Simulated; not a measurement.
# Co2N4C4S4, PBE: a self-consistent calculation at fixed positions

Program: an electronic-structure code (development build), plane waves with its own PAW datasets. The cell is a slab in vacuum. It was generated, and needn't be a real material.

## Input

Lengths are in Å, energies in eV and positions fractional. Keys for the starting density, mixing and convergence are left out.

```yaml
crystal:
  lattice:
    - [3.752138, 0.0, 0.0]
    - [-0.108577, 6.290163, 0.0]
    - [0.0, 0.0, 20.76519]
  atoms:
    - { symbol: Co, position: [0.710892, 0.837699, 0.15105] }
    - { symbol: Co, position: [0.252172, 0.571669, 0.398517] }
    - { symbol: "N", position: [0.686592, 0.070804, 0.085073] }
    - { symbol: "N", position: [0.241353, 0.817779, 0.325242] }
    - { symbol: "N", position: [0.717265, 0.599463, 0.219934] }
    - { symbol: "N", position: [0.288616, 0.326478, 0.463849] }
    - { symbol: C, position: [0.710228, 0.179349, 0.036099] }
    - { symbol: C, position: [0.252007, 0.908364, 0.27777] }
    - { symbol: C, position: [0.194978, 0.765659, 0.02434] }
    - { symbol: C, position: [0.727343, 0.490901, 0.269513] }
    - { symbol: S, position: [0.223658, 0.032408, 0.215338] }
    - { symbol: S, position: [0.767172, 0.774721, 0.460545] }
    - { symbol: S, position: [0.18986, 0.638601, 0.093238] }
    - { symbol: S, position: [0.735413, 0.381692, 0.338247] }
kpoints:
  mp_grid: { grid: [5, 3, 1], shift: [0.0, 0.5, 0.0] }
magnetization:
  spin_polarized: false
scf:
  occupations: { method: fermi_dirac }
  lower_state_search: "off"
hamiltonian:
  pseudopotentials: { kind: paw }
  xc: pbe
basis:
  ecutwfc: 420
```

## Result

- Free energy: -16384.0955 eV per cell, -1170.2925 eV per atom (its zero depends on the PAW datasets)
- Energy extrapolated to zero smearing: -16383.8767 eV per cell
- Valence electrons: 94
- k-points at the start of the run: 8
- Spin: not polarised

Electrons near each atom are the smooth valence density's integral over a sphere (radii in Å: Co 1.39, N 1.02, C 1.06, S 1.32). The spheres may overlap, only waves up to 11 Å⁻¹ are summed, and the values aren't ionic charges.

| Atom | Electrons |
|---|---|
| Co 1 | 16.42 |
| Co 2 | 16.29 |
| N 3 | 5.19 |
| N 4 | 5.37 |
| N 5 | 5.14 |
| N 6 | 4.15 |
| C 7 | 4.16 |
| C 8 | 5.21 |
| C 9 | 3.43 |
| C 10 | 4.70 |
| S 11 | 5.86 |
| S 12 | 4.86 |
| S 13 | 5.58 |
| S 14 | 5.72 |

Long-wave Fourier components of the smooth valence density, as its integral over the cell times exp(-iG·r), in electrons:

| h k l | d, Å | Re | Im |
|---|---|---|---|
| 0 0 1 | 20.765 | -1.65 | -61.3 |
| 0 0 2 | 10.383 | -1.71 | -0.20 |
| 0 0 3 | 6.922 | -5.18 | -24.6 |
| 0 1 0 | 6.290 | -5.44 | 27.1 |
| 0 1 1 | 6.020 | 41.4 | 4.96 |
| 0 1 -1 | 6.020 | 1.20 | 0.83 |
| 0 1 2 | 5.380 | 1.02 | -29.6 |
| 0 1 -2 | 5.380 | -11.1 | 19.5 |
| 0 0 4 | 5.191 | -12.8 | 8.66 |
| 0 1 3 | 4.655 | -3.41 | -0.04 |
| 0 1 -3 | 4.655 | -18.2 | -18.1 |
| 0 0 5 | 4.153 | 6.45 | -1.35 |
| 0 1 4 | 4.004 | -4.75 | -17.5 |
| 0 1 -4 | 4.004 | 14.5 | -7.52 |

This state isn't known to be the ground state.
